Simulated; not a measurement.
# Cr8Ti4, r2SCAN: a self-consistent calculation at fixed positions

Program: an electronic-structure code (development build), plane waves with its own PAW datasets. The cell is a slab in vacuum. It was generated, and needn't be a real material.

## Input

Lengths are in Å, energies in eV and positions fractional. Keys for the starting density, mixing and convergence are left out.

```yaml
crystal:
  lattice:
    - [4.855216, 0.0, 0.0]
    - [-2.431676, -4.272417, 0.0]
    - [0.0, 0.0, 23.79637649]
  atoms:
    - { symbol: Cr, position: [0.656358, 0.840802, 0.46738581] }
    - { symbol: Cr, position: [0.827491, 0.140698, 0.64280276] }
    - { symbol: Cr, position: [0.16836, 0.333935, 0.46780721] }
    - { symbol: Cr, position: [0.314241, 0.116292, 0.63919105] }
    - { symbol: Cr, position: [0.184543, 0.804056, 0.47210617] }
    - { symbol: Cr, position: [0.838079, 0.643872, 0.63793837] }
    - { symbol: Cr, position: [0.019675, 0.992131, 0.38704097] }
    - { symbol: Cr, position: [0.00294, 0.977063, 0.55584283] }
    - { symbol: Ti, position: [0.679039, 0.326981, 0.40421919] }
    - { symbol: Ti, position: [0.323103, 0.637125, 0.58074555] }
    - { symbol: Ti, position: [0.658713, 0.294774, 0.53899789] }
    - { symbol: Ti, position: [0.309776, 0.66211, 0.35719724] }
kpoints:
  mp_grid: { grid: [4, 4, 1], shift: [0.5, 0.5, 0.0] }
magnetization:
  spin_polarized: false
scf:
  occupations: { method: fermi_dirac }
  lower_state_search: "off"
hamiltonian:
  pseudopotentials: { kind: paw }
  xc: r2scan
efield:
  axis: 3
  dipole_correction: true
  amplitude: 0.072
basis:
  ecutwfc: 500
```

## Result

- Free energy: -37068.3095 eV per cell, -3089.0258 eV per atom (its zero depends on the PAW datasets)
- Energy extrapolated to zero smearing: -37068.0312 eV per cell
- Valence electrons: 160
- k-points at the start of the run: 8
- Spin: not polarised

Electrons near each atom are the smooth valence density's integral over a sphere (radii in Å: Cr 1.40, Ti 1.40). The spheres may overlap, only waves up to 11 Å⁻¹ are summed, and the values aren't ionic charges.

| Atom | Electrons |
|---|---|
| Cr 1 | 13.83 |
| Cr 2 | 13.53 |
| Cr 3 | 13.80 |
| Cr 4 | 13.65 |
| Cr 5 | 13.89 |
| Cr 6 | 13.62 |
| Cr 7 | 13.43 |
| Cr 8 | 13.77 |
| Ti 9 | 10.73 |
| Ti 10 | 10.84 |
| Ti 11 | 10.84 |
| Ti 12 | 10.59 |

Long-wave Fourier components of the smooth valence density, as its integral over the cell times exp(-iG·r), in electrons:

| h k l | d, Å | Re | Im |
|---|---|---|---|
| 0 0 1 | 23.796 | -130 | 12.4 |
| 0 0 2 | 11.898 | 60.5 | -13.1 |
| 0 0 3 | 7.932 | 5.62 | 0.42 |
| 0 0 4 | 5.949 | -33.7 | 15.9 |
| 0 0 5 | 4.759 | 20.7 | -23.7 |
| 0 1 0 | 4.272 | 17.8 | 2.96 |
| 1 -1 0 | 4.223 | 6.95 | -0.90 |
| 1 0 0 | 4.220 | 16.9 | -3.89 |
| 0 1 1 | 4.205 | -6.93 | 1.58 |
| 0 1 -1 | 4.205 | -21.8 | -8.33 |
| 1 -1 1 | 4.158 | 3.08 | 1.51 |
| 1 -1 -1 | 4.158 | -15.2 | -3.16 |
| 1 0 1 | 4.155 | -22.8 | 7.08 |
| 1 0 -1 | 4.155 | -4.07 | 1.54 |

This state isn't known to be the ground state.
